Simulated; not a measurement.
# Sr2GaTaO6, PBE: a self-consistent calculation at fixed positions

Program: an electronic-structure code (development build), plane waves with its own PAW datasets. The cell is strained, with displaced atoms. It was generated, and needn't be a real material.

## Input

Lengths are in Å, energies in eV and positions fractional. Keys for the starting density, mixing and convergence are left out.

```yaml
crystal:
  lattice:
    - [-0.052924, 5.53318, -0.014464]
    - [5.530516, -0.052924, 0.016262]
    - [2.727282, 2.750368, -3.983267]
  atoms:
    - { symbol: Sr, position: [0.785458, 0.269572, 0.475637] }
    - { symbol: Sr, position: [0.22612, 0.760503, 0.507277] }
    - { symbol: Ga, position: [0.98076, 0.002401, 0.023103] }
    - { symbol: Ta, position: [0.49484, 0.496376, 0.979674] }
    - { symbol: O, position: [0.244786, 0.224766, 0.496021] }
    - { symbol: O, position: [0.735099, 0.727571, 0.504657] }
    - { symbol: O, position: [0.222666, 0.264638, 0.002433] }
    - { symbol: O, position: [0.265847, 0.745824, 0.988756] }
    - { symbol: O, position: [0.77848, 0.723013, 0.995014] }
    - { symbol: O, position: [0.736062, 0.259451, 0.002382] }
kpoints:
  mp_grid: { grid: [4, 4, 5], shift: [0.0, 0.5, 0.5] }
magnetization:
  spin_polarized: false
scf:
  occupations: { method: fermi_dirac }
  lower_state_search: "off"
hamiltonian:
  pseudopotentials: { kind: paw }
  xc: pbe
basis:
  ecutwfc: 420
```

## Result

- Free energy: -24219.7972 eV per cell, -2421.9797 eV per atom (its zero depends on the PAW datasets)
- Energy extrapolated to zero smearing: -24219.7972 eV per cell
- Valence electrons: 82
- k-points at the start of the run: 40
- Spin: not polarised

Electrons near each atom are the smooth valence density's integral over a sphere (radii in Å: Sr 1.40, Ga 1.40, Ta 1.40, O 0.95). The spheres may overlap, only waves up to 11 Å⁻¹ are summed, and the values aren't ionic charges.

| Atom | Electrons |
|---|---|
| Sr 1 | 8.08 |
| Sr 2 | 8.08 |
| Ga 3 | 12.87 |
| Ta 4 | 12.47 |
| O 5 | 5.72 |
| O 6 | 5.83 |
| O 7 | 5.86 |
| O 8 | 5.78 |
| O 9 | 5.74 |
| O 10 | 5.81 |

Long-wave Fourier components of the smooth valence density, as its integral over the cell times exp(-iG·r), in electrons:

| h k l | d, Å | Re | Im |
|---|---|---|---|
| 1 0 1 | 4.555 | 1.57 | -1.60 |
| 0 1 0 | 4.555 | -0.67 | -0.36 |
| 1 0 0 | 4.534 | 4.51 | 0.85 |
| 0 1 1 | 4.531 | -2.47 | -3.00 |
| 0 0 1 | 3.984 | 16.5 | -0.66 |
| 1 -1 0 | 3.949 | 16.3 | -0.69 |
| 1 1 1 | 3.874 | 16.3 | 3.81 |
| 1 -1 1 | 2.816 | 14.1 | 1.87 |
| 1 -1 -1 | 2.794 | 13.4 | 2.22 |
| 1 1 0 | 2.778 | 14.2 | -2.18 |
| 1 1 2 | 2.777 | 14.1 | -1.91 |
| 2 0 1 | 2.766 | 14.2 | 2.75 |
| 0 2 1 | 2.765 | 14.0 | 0.23 |
| 0 1 -1 | 2.400 | 3.25 | 1.39 |

This state isn't known to be the ground state.
